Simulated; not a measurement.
# Ge2Zr2S2, r2SCAN: a self-consistent calculation at fixed positions

Program: an electronic-structure code (development build), plane waves with its own PAW datasets. The cell is disordered. It was generated, and needn't be a real material.

## Input

Lengths are in Å, energies in eV and positions fractional. Keys for the starting density, mixing and convergence are left out.

```yaml
crystal:
  lattice:
    - [4.675863, -0.442168, -0.198702]
    - [-0.184864, 4.623947, -0.797712]
    - [0.086543, 0.463144, 4.801012]
  atoms:
    - { symbol: Ge, position: [0.293378, 0.16761, 0.788938] }
    - { symbol: Ge, position: [0.190041, 0.04663, 0.264374] }
    - { symbol: Zr, position: [0.674546, 0.824115, 0.993117] }
    - { symbol: Zr, position: [0.807624, 0.345944, 0.555974] }
    - { symbol: S, position: [0.064711, 0.471522, 0.087209] }
    - { symbol: S, position: [0.38347, 0.654153, 0.430252] }
kpoints:
  mp_grid: { grid: [4, 4, 4], shift: [0.0, 0.0, 0.0] }
magnetization:
  spin_polarized: false
scf:
  occupations: { method: fermi_dirac }
  lower_state_search: "off"
hamiltonian:
  pseudopotentials: { kind: paw }
  xc: r2scan
basis:
  ecutwfc: 500
```

## Result

- Free energy: -18807.8343 eV per cell, -3134.6391 eV per atom (its zero depends on the PAW datasets)
- Energy extrapolated to zero smearing: -18807.7798 eV per cell
- Valence electrons: 64
- k-points at the start of the run: 36
- Spin: not polarised

Electrons near each atom are the smooth valence density's integral over a sphere (radii in Å: Ge 1.40, Zr 1.40, S 1.32). The spheres may overlap, only waves up to 11 Å⁻¹ are summed, and the values aren't ionic charges.

| Atom | Electrons |
|---|---|
| Ge 1 | 13.32 |
| Ge 2 | 13.42 |
| Zr 3 | 10.00 |
| Zr 4 | 10.09 |
| S 5 | 5.74 |
| S 6 | 5.62 |

Long-wave Fourier components of the smooth valence density, as its integral over the cell times exp(-iG·r), in electrons:

| h k l | d, Å | Re | Im |
|---|---|---|---|
| 0 0 1 | 4.806 | 2.06 | -0.92 |
| 1 0 0 | 4.660 | 1.00 | -10.9 |
| 0 1 0 | 4.644 | 9.56 | -10.3 |
| 1 -1 0 | 3.522 | 8.17 | -6.77 |
| 0 1 -1 | 3.482 | -2.30 | 10.4 |
| 1 0 -1 | 3.420 | 2.19 | 5.75 |
| 1 0 1 | 3.276 | -5.46 | -6.86 |
| 0 1 1 | 3.214 | 13.6 | 2.38 |
| 1 1 0 | 3.098 | -11.3 | -17.3 |
| 1 -1 1 | 2.880 | 9.10 | 3.66 |
| 1 -1 -1 | 2.803 | 6.60 | 3.46 |
| 1 1 -1 | 2.707 | -8.60 | 13.4 |
| 1 1 1 | 2.512 | -17.5 | -3.36 |
| 0 0 2 | 2.403 | -6.34 | 2.77 |

This state isn't known to be the ground state.
